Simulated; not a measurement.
# Hf2Zn4, PBE: a self-consistent calculation at fixed positions

Program: an electronic-structure code (development build), plane waves with its own PAW datasets. The cell matches entry 7221109 of the Crystallography Open Database, at 0.997 times its volume per atom.

## Input

Lengths are in Å, energies in eV and positions fractional. Keys for the starting density, mixing and convergence are left out.

```yaml
crystal:
  lattice:
    - [0.0, 3.656052, 3.656052]
    - [3.656052, 0.0, 3.656052]
    - [3.656052, 3.656052, 0.0]
  atoms:
    - { symbol: Hf, position: [0.0, 0.0, 0.0] }
    - { symbol: Hf, position: [0.25, 0.25, 0.25] }
    - { symbol: Zn, position: [0.625, 0.625, 0.625] }
    - { symbol: Zn, position: [0.125, 0.625, 0.625] }
    - { symbol: Zn, position: [0.625, 0.625, 0.125] }
    - { symbol: Zn, position: [0.625, 0.125, 0.625] }
kpoints:
  mp_grid: { grid: [4, 4, 4], shift: [0.0, 0.0, 0.0] }
magnetization:
  spin_polarized: false
scf:
  occupations: { method: fermi_dirac }
  lower_state_search: "off"
hamiltonian:
  pseudopotentials: { kind: paw }
  xc: pbe
basis:
  ecutwfc: 420
```

## Result

- Free energy: -44720.1435 eV per cell, -7453.3573 eV per atom (its zero depends on the PAW datasets)
- Energy extrapolated to zero smearing: -44720.0368 eV per cell
- Valence electrons: 100
- k-points at the start of the run: 8
- Spin: not polarised

Electrons near each atom are the smooth valence density's integral over a sphere (radii in Å: Hf 1.40, Zn 1.40). The spheres may overlap, only waves up to 11 Å⁻¹ are summed, and the values aren't ionic charges.

| Atom | Electrons |
|---|---|
| Hf 1 | 23.94 |
| Hf 2 | 23.94 |
| Zn 3 | 11.58 |
| Zn 4 | 11.58 |
| Zn 5 | 11.58 |
| Zn 6 | 11.58 |

Long-wave Fourier components of the smooth valence density, as its integral over the cell times exp(-iG·r), in electrons:

| h k l | d, Å | Re | Im |
|---|---|---|---|
| 0 1 0 | 4.222 | 6.85 | -6.85 |
| 1 0 0 | 4.222 | 6.85 | -6.85 |
| 1 1 1 | 4.222 | 6.85 | 6.85 |
| 0 0 1 | 4.222 | 6.85 | -6.85 |
| 1 -1 0 | 2.585 | 31.0 | 0.00 |
| 0 1 -1 | 2.585 | 31.0 | 0.00 |
| 1 0 -1 | 2.585 | 31.0 | 0.00 |
| 1 2 1 | 2.585 | 31.0 | 0.00 |
| 2 1 1 | 2.585 | 31.0 | 0.00 |
| 1 1 2 | 2.585 | 31.0 | 0.00 |
| 0 2 1 | 2.205 | 23.2 | 23.2 |
| 1 1 -1 | 2.205 | 23.2 | -23.2 |
| 1 2 0 | 2.205 | 23.2 | 23.2 |
| 1 -1 1 | 2.205 | 23.2 | -23.2 |

This state isn't known to be the ground state.
